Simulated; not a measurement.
# Bi2CdI2Se4, PBE: a self-consistent calculation at fixed positions

Program: an electronic-structure code (development build), plane waves with its own PAW datasets. The cell is a crystal's, with a point defect. It was generated, and needn't be a real material.

## Input

Lengths are in Å, energies in eV and positions fractional. Keys for the starting density, mixing and convergence are left out.

```yaml
crystal:
  lattice:
    - [0.024919, 4.245483, -0.076559]
    - [6.807161, -2.082143, 0.031113]
    - [0.167018, 0.187065, -10.331401]
  atoms:
    - { symbol: Bi, position: [0.297514, 0.585453, 0.314899] }
    - { symbol: Bi, position: [0.757574, 0.454449, 0.668195] }
    - { symbol: Cd, position: [0.906261, 0.976769, 0.033561] }
    - { symbol: I, position: [0.316752, 0.716848, 0.945721] }
    - { symbol: I, position: [0.698846, 0.292572, 0.067004] }
    - { symbol: Se, position: [0.85484, 0.827556, 0.255983] }
    - { symbol: Se, position: [0.057131, 0.174572, 0.731963] }
    - { symbol: Se, position: [0.483993, 0.76886, 0.560202] }
    - { symbol: Se, position: [0.63644, 0.274763, 0.447559] }
kpoints:
  mp_grid: { grid: [5, 3, 2], shift: [0.5, 0.0, 0.5] }
magnetization:
  spin_polarized: false
scf:
  occupations: { method: fermi_dirac }
  lower_state_search: "off"
hamiltonian:
  pseudopotentials: { kind: paw }
  xc: pbe
basis:
  ecutwfc: 420
```

## Result

- Free energy: -69950.3989 eV per cell, -7772.2665 eV per atom (its zero depends on the PAW datasets)
- Energy extrapolated to zero smearing: -69950.2490 eV per cell
- Valence electrons: 148
- k-points at the start of the run: 15
- Spin: not polarised

Electrons near each atom are the smooth valence density's integral over a sphere (radii in Å: Bi 1.40, Cd 1.40, I 1.40, Se 1.40). The spheres may overlap, only waves up to 11 Å⁻¹ are summed, and the values aren't ionic charges.

| Atom | Electrons |
|---|---|
| Bi 1 | 12.67 |
| Bi 2 | 12.69 |
| Cd 3 | 18.75 |
| I 4 | 15.09 |
| I 5 | 15.10 |
| Se 6 | 15.07 |
| Se 7 | 14.77 |
| Se 8 | 14.74 |
| Se 9 | 14.83 |

Long-wave Fourier components of the smooth valence density, as its integral over the cell times exp(-iG·r), in electrons:

| h k l | d, Å | Re | Im |
|---|---|---|---|
| 0 0 1 | 10.326 | 5.04 | -5.24 |
| 0 1 0 | 6.818 | 0.62 | 5.74 |
| 0 1 1 | 5.735 | 34.1 | 0.95 |
| 0 1 -1 | 5.646 | 5.91 | 5.95 |
| 0 0 2 | 5.163 | 15.6 | -13.2 |
| 0 1 2 | 4.150 | -0.13 | -6.16 |
| 0 1 -2 | 4.083 | 17.9 | 7.19 |
| 1 0 0 | 4.064 | 0.32 | 23.6 |
| 1 -1 0 | 4.039 | -0.98 | 16.5 |
| 1 0 1 | 3.834 | 33.7 | 1.95 |
| 1 -1 1 | 3.799 | 1.05 | 0.36 |
| 1 0 -1 | 3.732 | 11.6 | -2.40 |
| 1 -1 -1 | 3.724 | 11.2 | 8.80 |
| 0 0 3 | 3.442 | 32.0 | -5.55 |

This state isn't known to be the ground state.
